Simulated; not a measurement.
# Cr3AlB4, PBE: a self-consistent calculation at fixed positions

Program: an electronic-structure code (development build), plane waves with its own PAW datasets. The cell is strained, with displaced atoms. It was generated, and needn't be a real material.

## Input

Lengths are in Å, energies in eV and positions fractional. Keys for the starting density, mixing and convergence are left out.

```yaml
crystal:
  lattice:
    - [3.148242, 0.03031, 0.050994]
    - [0.030538, 2.993549, 0.135692]
    - [0.138956, 0.367, 7.772284]
  atoms:
    - { symbol: Cr, position: [0.48962, 0.965976, 0.003515] }
    - { symbol: Cr, position: [0.029884, 0.006811, 0.300576] }
    - { symbol: Cr, position: [0.962928, 0.964702, 0.697846] }
    - { symbol: Al, position: [0.515282, 0.483675, 0.495605] }
    - { symbol: B, position: [0.020564, 0.504807, 0.097049] }
    - { symbol: B, position: [0.980901, 0.50059, 0.881885] }
    - { symbol: B, position: [0.536481, 0.491333, 0.231759] }
    - { symbol: B, position: [0.498236, 0.501196, 0.80477] }
kpoints:
  mp_grid: { grid: [6, 6, 3], shift: [0.0, 0.5, 0.5] }
magnetization:
  spin_polarized: false
scf:
  occupations: { method: fermi_dirac }
  lower_state_search: "off"
hamiltonian:
  pseudopotentials: { kind: paw }
  xc: pbe
basis:
  ecutwfc: 420
```

## Result

- Free energy: -11296.1139 eV per cell, -1412.0142 eV per atom (its zero depends on the PAW datasets)
- Energy extrapolated to zero smearing: -11296.0378 eV per cell
- Valence electrons: 57
- k-points at the start of the run: 54
- Spin: not polarised

Electrons near each atom are the smooth valence density's integral over a sphere (radii in Å: Cr 1.40, Al 1.40, B 1.15). The spheres may overlap, only waves up to 11 Å⁻¹ are summed, and the values aren't ionic charges.

| Atom | Electrons |
|---|---|
| Cr 1 | 14.16 |
| Cr 2 | 14.01 |
| Cr 3 | 14.03 |
| Al 4 | 2.60 |
| B 5 | 3.45 |
| B 6 | 3.77 |
| B 7 | 3.26 |
| B 8 | 3.45 |

Long-wave Fourier components of the smooth valence density, as its integral over the cell times exp(-iG·r), in electrons:

| h k l | d, Å | Re | Im |
|---|---|---|---|
| 0 0 1 | 7.745 | 7.72 | -0.26 |
| 0 0 2 | 3.872 | -7.91 | 0.33 |
| 1 0 0 | 3.147 | 8.76 | 0.21 |
| 0 1 0 | 2.983 | 21.6 | 3.64 |
| 1 0 1 | 2.949 | -16.7 | -0.52 |
| 1 0 -1 | 2.882 | -9.30 | -1.09 |
| 0 1 1 | 2.874 | -1.38 | 1.02 |
| 0 1 -1 | 2.702 | 3.27 | 1.94 |
| 0 0 3 | 2.582 | 19.7 | -0.11 |
| 1 0 2 | 2.482 | -17.0 | -1.16 |
| 0 1 2 | 2.476 | -2.32 | -0.28 |
| 1 0 -2 | 2.404 | -20.1 | -0.92 |
| 0 1 -2 | 2.265 | -4.71 | 1.38 |
| 1 1 0 | 2.184 | 6.46 | -0.60 |

This state isn't known to be the ground state.
